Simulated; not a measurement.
# Te10Hf2, r2SCAN: a self-consistent calculation at fixed positions

Program: an electronic-structure code (development build), plane waves with its own PAW datasets. The cell is strained, with displaced atoms. It was generated, and needn't be a real material.

## Input

Lengths are in Å, energies in eV and positions fractional. Keys for the starting density, mixing and convergence are left out.

```yaml
crystal:
  lattice:
    - [3.856227, 0.060093, -0.019109]
    - [1.818551, -6.951435, -0.038838]
    - [0.066014, -0.055488, -13.069065]
  atoms:
    - { symbol: Te, position: [0.691519, 0.663908, 0.747523] }
    - { symbol: Te, position: [0.340848, 0.326104, 0.262496] }
    - { symbol: Te, position: [0.229141, 0.55161, 0.566298] }
    - { symbol: Te, position: [0.746793, 0.426385, 0.049565] }
    - { symbol: Te, position: [0.755824, 0.441525, 0.450042] }
    - { symbol: Te, position: [0.317775, 0.566206, 0.913491] }
    - { symbol: Hf, position: [0.358291, 0.327953, 0.784189] }
    - { symbol: Hf, position: [0.678449, 0.625866, 0.244435] }
    - { symbol: Te, position: [0.992551, 0.14416, 0.860455] }
    - { symbol: Te, position: [0.08839, 0.916193, 0.329229] }
    - { symbol: Te, position: [0.012874, 0.862948, 0.165695] }
    - { symbol: Te, position: [0.990675, 0.09338, 0.670295] }
kpoints:
  mp_grid: { grid: [5, 3, 2], shift: [0.0, 0.0, 0.0] }
magnetization:
  spin_polarized: false
scf:
  occupations: { method: methfessel_paxton, width: 0.0129 }
  lower_state_search: "off"
hamiltonian:
  pseudopotentials: { kind: paw }
  xc: r2scan
basis:
  ecutwfc: 500
```

## Result

- Free energy: -101410.2320 eV per cell, -8450.8527 eV per atom (its zero depends on the PAW datasets)
- Energy extrapolated to zero smearing: -101410.2320 eV per cell
- Valence electrons: 212
- k-points at the start of the run: 16
- Spin: not polarised

Electrons near each atom are the smooth valence density's integral over a sphere (radii in Å: Te 1.40, Hf 1.40). The spheres may overlap, only waves up to 11 Å⁻¹ are summed, and the values aren't ionic charges.

| Atom | Electrons |
|---|---|
| Te 1 | 14.20 |
| Te 2 | 14.23 |
| Te 3 | 14.31 |
| Te 4 | 14.29 |
| Te 5 | 14.30 |
| Te 6 | 14.53 |
| Hf 7 | 24.59 |
| Hf 8 | 24.13 |
| Te 9 | 14.60 |
| Te 10 | 14.55 |
| Te 11 | 14.69 |
| Te 12 | 14.27 |

Long-wave Fourier components of the smooth valence density, as the integral over the cell of the density times exp(-iG·r), in electrons:

| h k l | d, Å | Re | Im |
|---|---|---|---|
| 0 0 1 | 13.068 | 6.84 | 2.69 |
| 0 1 0 | 6.979 | -52.0 | -6.87 |
| 0 0 2 | 6.534 | -58.6 | 13.4 |
| 0 1 1 | 6.178 | 32.6 | -5.52 |
| 0 1 -1 | 6.134 | -36.4 | -3.91 |
| 0 1 2 | 4.790 | 3.62 | -8.17 |
| 0 1 -2 | 4.749 | -28.0 | 1.43 |
| 0 0 3 | 4.356 | -14.3 | 13.5 |
| 1 0 0 | 3.746 | 8.73 | -1.13 |
| 0 1 3 | 3.710 | -4.86 | -2.31 |
| 1 1 0 | 3.686 | 27.9 | -7.87 |
| 0 1 -3 | 3.681 | 35.2 | 9.81 |
| 1 0 1 | 3.608 | 17.0 | -1.28 |
| 1 0 -1 | 3.594 | -27.5 | 4.57 |

This state isn't known to be the ground state.
